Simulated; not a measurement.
# Si4Zr2, PBE with spin-orbit coupling: a self-consistent calculation at fixed positions

Program: an electronic-structure code (development build), plane waves with its own PAW datasets. The cell matches entry 1528853 of the Crystallography Open Database, at 1.024 times its volume per atom.

## Input

Lengths are in Å, energies in eV and positions fractional. Keys for the starting density, mixing and convergence are left out.

```yaml
crystal:
  lattice:
    - [1.87495865, 7.43935206, 0.0]
    - [1.87495865, -7.43935206, 0.0]
    - [0.0, 0.0, -3.69951519]
  atoms:
    - { symbol: Si, position: [0.75, 0.25, 0.75] }
    - { symbol: Si, position: [0.25, 0.75, 0.25] }
    - { symbol: Zr, position: [0.104, 0.896, 0.75] }
    - { symbol: Zr, position: [0.896, 0.104, 0.25] }
    - { symbol: Si, position: [0.439, 0.561, 0.75] }
    - { symbol: Si, position: [0.561, 0.439, 0.25] }
kpoints:
  mp_grid: { grid: [5, 5, 5], shift: [0.5, 0.5, 0.5] }
magnetization:
  noncollinear: true
  spin_orbit: true
scf:
  occupations: { method: fermi_dirac }
hamiltonian:
  pseudopotentials: { kind: paw_fr }
  xc: pbe
basis:
  ecutwfc: 420
```

## Result

- Free energy: -10916.4592 eV per cell, -1819.4099 eV per atom (its zero depends on the PAW datasets)
- Energy extrapolated to zero smearing: -10916.4304 eV per cell
- Valence electrons: 40
- k-points at the start of the run: 27
- Spin: spinor wavefunctions, with every site's spin moment under 0.01 μB

Electrons near each atom are the smooth valence density's integral over a sphere (radii in Å: Si 1.40, Zr 1.40). The spheres may overlap, only waves up to 11 Å⁻¹ are summed, and the values aren't ionic charges.

| Atom | Electrons |
|---|---|
| Si 1 | 3.37 |
| Si 2 | 3.37 |
| Zr 3 | 10.19 |
| Zr 4 | 10.19 |
| Si 5 | 3.49 |
| Si 6 | 3.49 |

Long-wave Fourier components of the smooth valence density, as its integral over the cell times exp(-iG·r), in electrons:

| h k l | d, Å | Re | Im |
|---|---|---|---|
| 1 -1 0 | 7.439 | 3.65 | 0.00 |
| 2 -2 0 | 3.720 | -9.25 | 0.00 |
| 0 1 0 | 3.636 | 8.40 | 0.00 |
| 1 0 0 | 3.636 | 8.40 | 0.00 |
| 1 -1 1 | 3.312 | 10.8 | 0.00 |
| 1 -1 -1 | 3.312 | -10.8 | 0.00 |
| 1 -2 0 | 2.991 | -5.39 | 0.00 |
| 2 -1 0 | 2.991 | -5.39 | 0.00 |
| 2 -2 1 | 2.623 | 3.59 | 0.00 |
| 2 -2 -1 | 2.623 | -3.59 | 0.00 |
| 0 1 1 | 2.593 | -5.14 | 0.00 |
| 0 1 -1 | 2.593 | 5.14 | 0.00 |
| 1 0 1 | 2.593 | 5.14 | 0.00 |
| 1 0 -1 | 2.593 | -5.14 | 0.00 |

This state isn't known to be the ground state.
